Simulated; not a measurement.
# K2MnTeO6, a composed functional: a self-consistent calculation at fixed positions

Program: an electronic-structure code (development build), plane waves with its own PAW datasets. The cell is a known structure type with other elements put in, at an estimated volume. It was generated, and needn't be a real material.

## Input

Lengths are in Å, energies in eV and positions fractional. Keys for the starting density, mixing and convergence are left out.

```yaml
crystal:
  lattice:
    - [0.0, 4.07055, 4.07055]
    - [4.07055, 0.0, 4.07055]
    - [4.07055, 4.07055, 0.0]
  atoms:
    - { symbol: K, position: [0.25, 0.25, 0.25] }
    - { symbol: K, position: [0.75, 0.75, 0.75] }
    - { symbol: Mn, position: [0.0, 0.0, 0.0] }
    - { symbol: Te, position: [0.5, 0.5, 0.5] }
    - { symbol: O, position: [0.73545, 0.26455, 0.26455] }
    - { symbol: O, position: [0.26455, 0.73545, 0.26455] }
    - { symbol: O, position: [0.26455, 0.73545, 0.73545] }
    - { symbol: O, position: [0.73545, 0.26455, 0.73545] }
    - { symbol: O, position: [0.26455, 0.26455, 0.73545] }
    - { symbol: O, position: [0.73545, 0.73545, 0.26455] }
kpoints:
  mp_grid: { grid: [4, 4, 4], shift: [0.0, 0.0, 0.0] }
magnetization:
  spin_polarized: false
scf:
  occupations: { method: fermi_dirac }
  lower_state_search: "off"
hamiltonian:
  pseudopotentials: { kind: paw }
  xc: { exchange: { rpbe: 0.49, slater: 0.51 }, correlation: pbe }
basis:
  ecutwfc: 420
```

## Result

- Free energy: -17094.7921 eV per cell, -1709.4792 eV per atom (its zero depends on the PAW datasets)
- Energy extrapolated to zero smearing: -17094.6321 eV per cell
- Valence electrons: 85
- k-points at the start of the run: 8
- Spin: not polarised

Electrons near each atom are the smooth valence density's integral over a sphere (radii in Å: K 1.40, Mn 1.40, Te 1.40, O 0.95). The spheres may overlap, only waves up to 11 Å⁻¹ are summed, and the values aren't ionic charges.

| Atom | Electrons |
|---|---|
| K 1 | 7.89 |
| K 2 | 7.89 |
| Mn 3 | 14.08 |
| Te 4 | 15.39 |
| O 5 | 5.63 |
| O 6 | 5.63 |
| O 7 | 5.63 |
| O 8 | 5.63 |
| O 9 | 5.63 |
| O 10 | 5.63 |

Long-wave Fourier components of the smooth valence density, as the integral over the cell of the density times exp(-iG·r), in electrons:

| h k l | d, Å | Re | Im |
|---|---|---|---|
| 0 0 1 | 4.700 | -2.66 | 0.00 |
| 0 1 0 | 4.700 | -2.66 | 0.00 |
| 1 0 0 | 4.700 | -2.66 | 0.00 |
| 1 1 1 | 4.700 | -2.66 | 0.00 |
| 0 1 1 | 4.071 | 20.8 | 0.00 |
| 1 0 1 | 4.071 | 20.8 | 0.00 |
| 1 1 0 | 4.071 | 20.8 | 0.00 |
| 0 1 -1 | 2.878 | 20.0 | 0.00 |
| 1 0 -1 | 2.878 | 20.0 | 0.00 |
| 1 1 2 | 2.878 | 20.0 | 0.00 |
| 1 2 1 | 2.878 | 20.0 | 0.00 |
| 1 -1 0 | 2.878 | 20.0 | 0.00 |
| 2 1 1 | 2.878 | 20.0 | 0.00 |
| 1 1 -1 | 2.455 | 1.98 | 0.00 |

This state isn't known to be the ground state. Spin polarisation was switched off, and a magnetic state may lie much lower.
